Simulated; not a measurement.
# Pt2F4NaBeH3, a composed functional: a self-consistent calculation at fixed positions

Program: an electronic-structure code (development build), plane waves with its own PAW datasets. The cell is a stack of two films. It was generated, and needn't be a real material.

## Input

Lengths are in Å, energies in eV and positions fractional. Keys for the starting density, mixing and convergence are left out.

```yaml
crystal:
  lattice:
    - [4.389369, 0.00991, -0.004776]
    - [0.007374, 3.2497, -0.002665]
    - [-0.00863, -0.006472, 7.897453]
  atoms:
    - { symbol: Pt, position: [0.938395, 0.554811, 0.145969] }
    - { symbol: Pt, position: [0.97207, 0.054012, 0.458768] }
    - { symbol: F, position: [0.193344, 0.058162, 0.251397] }
    - { symbol: F, position: [0.193526, 0.550214, 0.564877] }
    - { symbol: F, position: [0.71455, 0.057185, 0.059616] }
    - { symbol: F, position: [0.667356, 0.557769, 0.363159] }
    - { symbol: Na, position: [0.703435, 0.910793, 0.871196] }
    - { symbol: Be, position: [0.235992, 0.403257, 0.885128] }
    - { symbol: H, position: [0.189649, 0.917367, 0.885569] }
    - { symbol: H, position: [0.959973, 0.399686, 0.718602] }
    - { symbol: H, position: [0.459601, 0.404457, 0.713269] }
kpoints:
  mp_grid: { grid: [4, 6, 3], shift: [0.5, 0.5, 0.5] }
magnetization:
  spin_polarized: false
scf:
  occupations: { method: fermi_dirac, width: 0.1319 }
  lower_state_search: "off"
hamiltonian:
  pseudopotentials: { kind: paw }
  xc:
    exchange: { pbe: { weight: 1.0, kappa: 0.961, mu: 0.1471 } }
    correlation: pbesol
basis:
  ecutwfc: 420
```

## Result

- Free energy: -29666.6448 eV per cell, -2696.9677 eV per atom (its zero depends on the PAW datasets)
- Energy extrapolated to zero smearing: -29666.4541 eV per cell
- Valence electrons: 78
- k-points at the start of the run: 36
- Spin: not polarised

Electrons near each atom are the smooth valence density's integral over a sphere (radii in Å: Pt 1.40, F 0.96, Na 1.40, Be 1.31, H 0.66). The spheres may overlap, only waves up to 11 Å⁻¹ are summed, and the values aren't ionic charges.

| Atom | Electrons |
|---|---|
| Pt 1 | 17.20 |
| Pt 2 | 17.08 |
| F 3 | 6.77 |
| F 4 | 6.68 |
| F 5 | 6.88 |
| F 6 | 6.68 |
| Na 7 | 10.19 |
| Be 8 | 1.93 |
| H 9 | 0.66 |
| H 10 | 0.56 |
| H 11 | 0.58 |

Long-wave Fourier components of the smooth valence density, as its integral over the cell times exp(-iG·r), in electrons:

| h k l | d, Å | Re | Im |
|---|---|---|---|
| 0 0 1 | 7.897 | -2.91 | -19.3 |
| 1 0 0 | 4.389 | 24.6 | 12.9 |
| 0 0 2 | 3.949 | 8.10 | -0.14 |
| 1 0 -1 | 3.840 | -10.4 | 24.0 |
| 1 0 1 | 3.833 | -4.07 | -0.97 |
| 0 1 0 | 3.250 | 4.68 | 2.66 |
| 0 1 -1 | 3.007 | 2.43 | 0.22 |
| 0 1 1 | 3.003 | -0.83 | 7.47 |
| 1 0 -2 | 2.939 | 12.6 | 13.8 |
| 1 0 2 | 2.932 | -1.11 | -4.23 |
| 0 0 3 | 2.632 | -15.3 | -3.96 |
| 1 1 0 | 2.617 | -3.37 | 2.07 |
| 1 -1 0 | 2.606 | 4.07 | 5.21 |
| 0 1 -2 | 2.511 | 7.51 | -15.7 |

This state isn't known to be the ground state.
